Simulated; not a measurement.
# Co7Mo6, PBE: a self-consistent calculation at fixed positions

Program: an electronic-structure code (development build), plane waves with its own PAW datasets. The cell is strained, with displaced atoms. It was generated, and needn't be a real material.

## Input

Lengths are in Å, energies in eV and positions fractional. Keys for the starting density, mixing and convergence are left out.

```yaml
crystal:
  lattice:
    - [2.426115, 4.107657, 0.024285]
    - [-2.459378, 4.126862, 0.003319]
    - [0.048679, -2.716264, 8.729333]
  atoms:
    - { symbol: Co, position: [0.06058, 0.159353, 0.775923] }
    - { symbol: Co, position: [0.656332, 0.06893, 0.793059] }
    - { symbol: Co, position: [0.094642, 0.573696, 0.759351] }
    - { symbol: Co, position: [0.466187, 0.867078, 0.223356] }
    - { symbol: Co, position: [0.92299, 0.920511, 0.256752] }
    - { symbol: Co, position: [0.863514, 0.437173, 0.242358] }
    - { symbol: Mo, position: [0.197479, 0.166405, 0.507352] }
    - { symbol: Mo, position: [0.815118, 0.840909, 0.509589] }
    - { symbol: Co, position: [0.010192, 0.989585, 0.990493] }
    - { symbol: Mo, position: [0.43241, 0.407924, 0.317299] }
    - { symbol: Mo, position: [0.522774, 0.56404, 0.660532] }
    - { symbol: Mo, position: [0.324625, 0.36165, 0.051692] }
    - { symbol: Mo, position: [0.648305, 0.632793, 0.959573] }
kpoints:
  mp_grid: { grid: [4, 4, 2], shift: [0.5, 0.5, 0.5] }
magnetization:
  spin_polarized: false
scf:
  occupations: { method: fermi_dirac }
  lower_state_search: "off"
hamiltonian:
  pseudopotentials: { kind: paw }
  xc: pbe
basis:
  ecutwfc: 420
```

## Result

- Free energy: -65616.0707 eV per cell, -5047.3901 eV per atom (its zero depends on the PAW datasets)
- Energy extrapolated to zero smearing: -65615.7528 eV per cell
- Valence electrons: 203
- k-points at the start of the run: 16
- Spin: not polarised

Electrons near each atom are the smooth valence density's integral over a sphere (radii in Å: Co 1.39, Mo 1.40). The spheres may overlap, only waves up to 11 Å⁻¹ are summed, and the values aren't ionic charges.

| Atom | Electrons |
|---|---|
| Co 1 | 17.31 |
| Co 2 | 17.29 |
| Co 3 | 17.35 |
| Co 4 | 17.44 |
| Co 5 | 17.16 |
| Co 6 | 17.39 |
| Mo 7 | 12.65 |
| Mo 8 | 12.68 |
| Co 9 | 17.05 |
| Mo 10 | 13.02 |
| Mo 11 | 12.73 |
| Mo 12 | 12.76 |
| Mo 13 | 12.65 |

Long-wave Fourier components of the smooth valence density, as its integral over the cell times exp(-iG·r), in electrons:

| h k l | d, Å | Re | Im |
|---|---|---|---|
| 0 0 1 | 8.738 | 13.8 | 0.04 |
| 0 0 2 | 4.369 | -42.7 | 5.66 |
| 0 1 0 | 4.160 | 10.8 | -0.83 |
| 1 0 0 | 4.141 | 17.3 | 8.29 |
| 1 1 -1 | 4.063 | 20.6 | -3.57 |
| 0 1 -1 | 4.019 | -6.36 | -0.86 |
| 1 0 -1 | 3.976 | -2.06 | -8.95 |
| 1 1 0 | 3.935 | 0.08 | 1.85 |
| 1 0 1 | 3.546 | 11.1 | 10.8 |
| 0 1 1 | 3.539 | 15.0 | -0.57 |
| 1 1 -2 | 3.476 | 11.4 | -4.33 |
| 0 1 -2 | 3.292 | 0.12 | -7.67 |
| 1 0 -2 | 3.255 | 3.76 | -18.6 |
| 1 1 1 | 3.249 | 1.45 | -2.56 |

This state isn't known to be the ground state.
